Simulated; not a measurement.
# MnCl2, r2SCANh: a self-consistent calculation at fixed positions

Program: an electronic-structure code (development build), plane waves with its own PAW datasets. The cell is strained, with displaced atoms. It was generated, and needn't be a real material.

## Input

Lengths are in Å, energies in eV and positions fractional. Keys for the starting density, mixing and convergence are left out.

```yaml
crystal:
  lattice:
    - [3.671565, 0.048933, -0.007785]
    - [-1.793405, 3.269215, 0.007663]
    - [-0.040551, -2.188906, 6.123469]
  atoms:
    - { symbol: Mn, position: [0.007277, 0.02112, 0.003327], spin: 4.5 }
    - { symbol: Cl, position: [0.317218, 0.554692, 0.770063], spin: 0.0 }
    - { symbol: Cl, position: [0.7654, 0.492905, 0.257375], spin: 0.0 }
kpoints:
  mp_grid: { grid: [2, 2, 1], shift: [0, 0, 0] }
magnetization:
  spin_polarized: true
scf:
  occupations: { method: fermi_dirac, width: 0.0585 }
hamiltonian:
  pseudopotentials: { kind: paw }
  xc: r2scanh
basis:
  ecutwfc: 500
```

## Result

The hybrid ran on the mesh above. Its free energy and density were then corrected to a 6×6×3 mesh, by adding the change that an r2SCAN run showed between the two meshes.

- Free energy: -6075.3226 eV per cell, -2025.1075 eV per atom (its zero depends on the PAW datasets)
- Valence electrons: 29
- k-points at the start of the run: 4
- Spin: collinear
- Total spin moment of the cell: about 5.0 μB

Electrons near each atom are the smooth valence density's integral over a sphere (radii in Å: Mn 1.40, Cl 1.28). The spheres may overlap, only waves up to 11 Å⁻¹ are summed, and the values aren't ionic charges. The spin moments are the program's own, from other spheres that don't overlap.

| Atom | Electrons | Spin moment, μB |
|---|---|---|
| Mn 1 | 13.72 | 4.46 |
| Cl 2 | 6.25 | 0.08 |
| Cl 3 | 6.23 | 0.08 |

Long-wave Fourier components of the smooth valence density, as the integral over the cell of the density times exp(-iG·r), in electrons:

| h k l | d, Å | Re | Im |
|---|---|---|---|
| 0 0 1 | 6.126 | 13.7 | -0.35 |
| 0 1 -1 | 3.240 | 11.8 | -1.27 |
| 1 0 0 | 3.192 | 9.36 | -0.15 |
| 1 -1 0 | 3.127 | 10.2 | 0.95 |
| 0 1 0 | 3.102 | 3.24 | -0.31 |
| 0 0 2 | 3.063 | 3.34 | 0.81 |
| 1 0 -1 | 3.060 | 3.30 | 1.00 |
| 1 -1 1 | 2.993 | 3.38 | 2.07 |
| 0 1 -2 | 2.673 | 15.4 | -0.75 |
| 1 0 1 | 2.646 | 14.8 | -2.52 |
| 1 -1 -1 | 2.616 | 15.0 | 0.88 |
| 0 1 1 | 2.455 | 7.70 | -1.09 |
| 1 0 -2 | 2.435 | 9.29 | -0.05 |
| 1 -1 2 | 2.395 | 8.57 | 0.51 |

This state isn't known to be the ground state. The atoms' spin moments are those before the correction to the finer mesh.
